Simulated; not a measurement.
# Ga8Ni2Ho2, r2SCAN: a self-consistent calculation at fixed positions

Program: an electronic-structure code (development build), plane waves with its own PAW datasets. The cell is a slab in vacuum. It was generated, and needn't be a real material.

## Input

Lengths are in Å, energies in eV and positions fractional. Keys for the starting density, mixing and convergence are left out.

```yaml
crystal:
  lattice:
    - [4.050589, 0.0, 0.0]
    - [-0.016014, -6.53716, 0.0]
    - [0.0, 0.0, 23.65968583]
  atoms:
    - { symbol: Ga, position: [0.841851, 0.015063, 0.56406159] }
    - { symbol: Ga, position: [0.850012, 0.496327, 0.56363153] }
    - { symbol: Ga, position: [0.339538, 0.951629, 0.36423766] }
    - { symbol: Ga, position: [0.835859, 0.446589, 0.44191405] }
    - { symbol: Ga, position: [0.844069, 0.063637, 0.44363583] }
    - { symbol: Ga, position: [0.352404, 0.553405, 0.3592609] }
    - { symbol: Ni, position: [0.874751, 0.744865, 0.38915672] }
    - { symbol: Ni, position: [0.357549, 0.248379, 0.42393041] }
    - { symbol: Ho, position: [0.350659, 0.759303, 0.48967928] }
    - { symbol: Ho, position: [0.358431, 0.270705, 0.6407391] }
    - { symbol: Ga, position: [0.361968, 0.766649, 0.61330177] }
    - { symbol: Ga, position: [0.381138, 0.272703, 0.51898789] }
kpoints:
  mp_grid: { grid: [5, 3, 1], shift: [0.0, 0.5, 0.0] }
magnetization:
  spin_polarized: false
scf:
  occupations: { method: fermi_dirac }
  lower_state_search: "off"
hamiltonian:
  pseudopotentials: { kind: paw }
  xc: r2scan
efield:
  axis: 3
  dipole_correction: true
  amplitude: 0.09
basis:
  ecutwfc: 500
```

## Result

- Free energy: -64670.0447 eV per cell, -5389.1704 eV per atom (its zero depends on the PAW datasets)
- Energy extrapolated to zero smearing: -64669.5826 eV per cell
- Valence electrons: 182
- k-points at the start of the run: 8
- Spin: not polarised

Electrons near each atom are the smooth valence density's integral over a sphere (radii in Å: Ga 1.40, Ni 1.38, Ho 1.40). The spheres may overlap, only waves up to 11 Å⁻¹ are summed, and the values aren't ionic charges.

| Atom | Electrons |
|---|---|
| Ga 1 | 11.92 |
| Ga 2 | 11.97 |
| Ga 3 | 12.01 |
| Ga 4 | 12.28 |
| Ga 5 | 12.27 |
| Ga 6 | 11.97 |
| Ni 7 | 17.81 |
| Ni 8 | 18.01 |
| Ho 9 | 18.97 |
| Ho 10 | 18.87 |
| Ga 11 | 11.77 |
| Ga 12 | 12.21 |

Long-wave Fourier components of the smooth valence density, as its integral over the cell times exp(-iG·r), in electrons:

| h k l | d, Å | Re | Im |
|---|---|---|---|
| 0 0 1 | 23.660 | -151 | -13.8 |
| 0 0 2 | 11.830 | 76.0 | 22.4 |
| 0 0 3 | 7.887 | 0.03 | -23.1 |
| 0 1 0 | 6.537 | -2.33 | -2.08 |
| 0 1 1 | 6.301 | 16.5 | 1.63 |
| 0 1 -1 | 6.301 | -13.8 | 2.99 |
| 0 0 4 | 5.915 | -41.0 | 16.6 |
| 0 1 2 | 5.722 | -16.0 | -2.10 |
| 0 1 -2 | 5.722 | 17.2 | -4.32 |
| 0 1 3 | 5.033 | 0.28 | 3.54 |
| 0 1 -3 | 5.033 | -3.55 | 5.77 |
| 0 0 5 | 4.732 | 38.8 | -6.84 |
| 0 1 4 | 4.386 | 18.6 | -4.32 |
| 0 1 -4 | 4.386 | -17.2 | -5.78 |

This state isn't known to be the ground state.
